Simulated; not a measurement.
# Gd2Ga4, r2SCAN: a self-consistent calculation at fixed positions

Program: an electronic-structure code (development build), plane waves with its own PAW datasets. The cell is strained, with displaced atoms. It was generated, and needn't be a real material.

## Input

Lengths are in Å, energies in eV and positions fractional. Keys for the starting density, mixing and convergence are left out.

```yaml
crystal:
  lattice:
    - [4.290603, -0.082217, -0.111277]
    - [-2.216504, 3.72461, 0.10329]
    - [-0.218021, 0.107805, 8.17716]
  atoms:
    - { symbol: Gd, position: [0.005574, 0.010464, 0.008506] }
    - { symbol: Gd, position: [0.993456, 0.001912, 0.505514] }
    - { symbol: Ga, position: [0.336621, 0.676614, 0.248405] }
    - { symbol: Ga, position: [0.333347, 0.670442, 0.753673] }
    - { symbol: Ga, position: [0.669027, 0.319877, 0.252278] }
    - { symbol: Ga, position: [0.687244, 0.363128, 0.75355] }
kpoints:
  mp_grid: { grid: [5, 5, 3], shift: [0.0, 0.5, 0.5] }
magnetization:
  spin_polarized: false
scf:
  occupations: { method: fermi_dirac, width: 0.088 }
  lower_state_search: standard
hamiltonian:
  pseudopotentials: { kind: paw }
  xc: r2scan
basis:
  ecutwfc: 500
```

## Result

- Free energy: -33841.6314 eV per cell, -5640.2719 eV per atom (its zero depends on the PAW datasets)
- Energy extrapolated to zero smearing: -33841.5088 eV per cell
- Valence electrons: 88
- k-points at the start of the run: 38
- Spin: not polarised

Electrons near each atom are the smooth valence density's integral over a sphere (radii in Å: Gd 1.40, Ga 1.40). The spheres may overlap, only waves up to 11 Å⁻¹ are summed, and the values aren't ionic charges.

| Atom | Electrons |
|---|---|
| Gd 1 | 15.86 |
| Gd 2 | 15.84 |
| Ga 3 | 12.29 |
| Ga 4 | 12.28 |
| Ga 5 | 12.29 |
| Ga 6 | 12.28 |

Long-wave Fourier components of the smooth valence density, as its integral over the cell times exp(-iG·r), in electrons:

| h k l | d, Å | Re | Im |
|---|---|---|---|
| 0 0 1 | 8.167 | 0.49 | -0.31 |
| 0 0 2 | 4.083 | -16.0 | -1.27 |
| 1 -1 0 | 3.764 | 3.40 | 0.97 |
| 0 1 0 | 3.681 | 4.15 | 0.17 |
| 1 0 0 | 3.644 | 5.23 | 0.84 |
| 1 -1 -1 | 3.497 | -0.90 | -1.33 |
| 0 1 1 | 3.387 | -1.57 | -3.14 |
| 1 0 -1 | 3.368 | 0.24 | -2.04 |
| 1 -1 1 | 3.345 | 0.52 | 1.18 |
| 0 1 -1 | 3.325 | 1.03 | 2.38 |
| 1 0 1 | 3.289 | -0.60 | -0.12 |
| 1 -1 -2 | 2.852 | 38.1 | 3.12 |
| 0 1 2 | 2.768 | 37.1 | -3.90 |
| 1 0 -2 | 2.763 | 36.2 | 1.50 |

This state isn't known to be the ground state.
